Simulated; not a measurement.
# Ru3B2Ce, PBE: a self-consistent calculation at fixed positions

Program: an electronic-structure code (development build), plane waves with its own PAW datasets. The cell is strained, with displaced atoms. It was generated, and needn't be a real material.

## Input

Lengths are in Å, energies in eV and positions fractional. Keys for the starting density, mixing and convergence are left out.

```yaml
crystal:
  lattice:
    - [5.4956296, -0.07676465, -0.04301585]
    - [-2.8142949, 4.53826717, -0.1055372]
    - [-0.02327852, -0.07938794, 2.91705081]
  atoms:
    - { symbol: Ru, position: [0.49453705, 0.00914527, 0.5048947] }
    - { symbol: Ru, position: [0.50959758, 0.51446372, 0.50976999] }
    - { symbol: Ru, position: [0.01159927, 0.53359678, 0.48636886] }
    - { symbol: B, position: [0.33093849, 0.66848417, 0.99441858] }
    - { symbol: B, position: [0.65576213, 0.32356336, 0.94686769] }
    - { symbol: Ce, position: [0.01892084, 0.98573476, 0.00253891] }
kpoints:
  mp_grid: { grid: [4, 4, 6], shift: [0.0, 0.5, 0.5] }
magnetization:
  spin_polarized: false
scf:
  occupations: { method: fermi_dirac, width: 0.149 }
  lower_state_search: "off"
hamiltonian:
  pseudopotentials: { kind: paw }
  xc: pbe
basis:
  ecutwfc: 420
```

## Result

- Free energy: -24524.9546 eV per cell, -4087.4924 eV per atom (its zero depends on the PAW datasets)
- Energy extrapolated to zero smearing: -24524.8031 eV per cell
- Valence electrons: 66
- k-points at the start of the run: 48
- Spin: not polarised

Electrons near each atom are the smooth valence density's integral over a sphere (radii in Å: Ru 1.40, B 1.15, Ce 1.40). The spheres may overlap, only waves up to 11 Å⁻¹ are summed, and the values aren't ionic charges.

| Atom | Electrons |
|---|---|
| Ru 1 | 16.06 |
| Ru 2 | 15.78 |
| Ru 3 | 15.88 |
| B 4 | 3.50 |
| B 5 | 3.61 |
| Ce 6 | 9.73 |

Long-wave Fourier components of the smooth valence density, as its integral over the cell times exp(-iG·r), in electrons:

| h k l | d, Å | Re | Im |
|---|---|---|---|
| 1 -1 0 | 4.750 | -7.20 | -4.31 |
| 1 0 0 | 4.627 | -7.30 | -1.64 |
| 0 1 0 | 4.493 | -6.70 | 3.72 |
| 0 0 1 | 2.913 | -21.2 | 0.55 |
| 2 -1 0 | 2.747 | -3.00 | -0.31 |
| 1 -2 0 | 2.663 | -3.36 | -0.54 |
| 1 1 0 | 2.598 | -2.68 | 1.40 |
| 1 0 -1 | 2.515 | 10.5 | 1.63 |
| 0 1 -1 | 2.509 | 9.55 | -1.83 |
| 1 -1 1 | 2.500 | 10.1 | 1.65 |
| 1 -1 -1 | 2.467 | 9.51 | 0.33 |
| 1 0 1 | 2.419 | 9.20 | -1.69 |
| 0 1 1 | 2.385 | 9.54 | -1.36 |
| 2 -2 0 | 2.375 | 23.5 | 2.72 |

This state isn't known to be the ground state.
